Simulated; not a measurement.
# CoO2H, CAM-B3LYP: a self-consistent calculation at fixed positions

Program: an electronic-structure code (development build), plane waves with its own PAW datasets. The cell is strained, with displaced atoms. It was generated, and needn't be a real material.

## Input

Lengths are in Å, energies in eV and positions fractional. Keys for the starting density, mixing and convergence are left out.

```yaml
crystal:
  lattice:
    - [2.808681, 0.016429, 0.001003]
    - [-1.390112, 2.424676, 0.009949]
    - [-1.398033, 0.82157, 4.361148]
  atoms:
    - { symbol: Co, position: [8.2e-05, 0.999569, 0.003559], spin: 3.0 }
    - { symbol: O, position: [0.410536, 0.588228, 0.218585] }
    - { symbol: O, position: [0.597069, 0.406244, 0.786964] }
    - { symbol: H, position: [0.497095, 0.497024, 0.499799] }
kpoints:
  mp_grid: { grid: [5, 5, 3], shift: [0, 0, 0] }
magnetization:
  spin_polarized: true
scf:
  occupations: { method: fermi_dirac }
hamiltonian:
  pseudopotentials: { kind: paw }
  xc: cam_b3lyp
basis:
  ecutwfc: 420
```

## Result

The hybrid ran on the mesh above. Its free energy and density were then corrected to a 7×7×4 mesh, by adding the change that a BLYP run showed between the two meshes.

- Free energy: -6286.8674 eV per cell, -1571.7169 eV per atom (its zero depends on the PAW datasets)
- Valence electrons: 30
- k-points at the start of the run: 38
- Spin: collinear, with every site's spin moment under 0.01 μB

Electrons near each atom are the smooth valence density's integral over a sphere (radii in Å: Co 1.39, O 0.95, H 0.66). The spheres may overlap, only waves up to 11 Å⁻¹ are summed, and the values aren't ionic charges.

| Atom | Electrons |
|---|---|
| Co 1 | 18.27 |
| O 2 | 5.89 |
| O 3 | 5.88 |
| H 4 | 0.75 |

Long-wave Fourier components of the smooth valence density, as the integral over the cell of the density times exp(-iG·r), in electrons:

| h k l | d, Å | Re | Im |
|---|---|---|---|
| 0 0 1 | 4.358 | 15.9 | -0.36 |
| 1 0 0 | 2.405 | 4.29 | 0.14 |
| 0 1 0 | 2.388 | 4.22 | -0.09 |
| 1 -1 -1 | 2.381 | 4.46 | 0.35 |
| 0 1 1 | 2.286 | 13.5 | -0.20 |
| 1 0 -1 | 2.286 | 13.6 | 0.22 |
| 1 -1 0 | 2.267 | 13.8 | -0.15 |
| 0 0 2 | 2.179 | 4.33 | -0.24 |
| 1 0 1 | 1.962 | 5.43 | -0.03 |
| 1 -1 -2 | 1.948 | 5.24 | 0.41 |
| 0 1 -1 | 1.944 | 5.47 | 0.09 |
| 0 1 2 | 1.789 | 13.4 | -0.46 |
| 1 0 -2 | 1.782 | 13.3 | 0.43 |
| 1 -1 1 | 1.773 | 13.2 | -0.51 |

This state isn't known to be the ground state. A hybrid can settle in a wrong state on a partly filled d or f shell, so these values are doubtful.
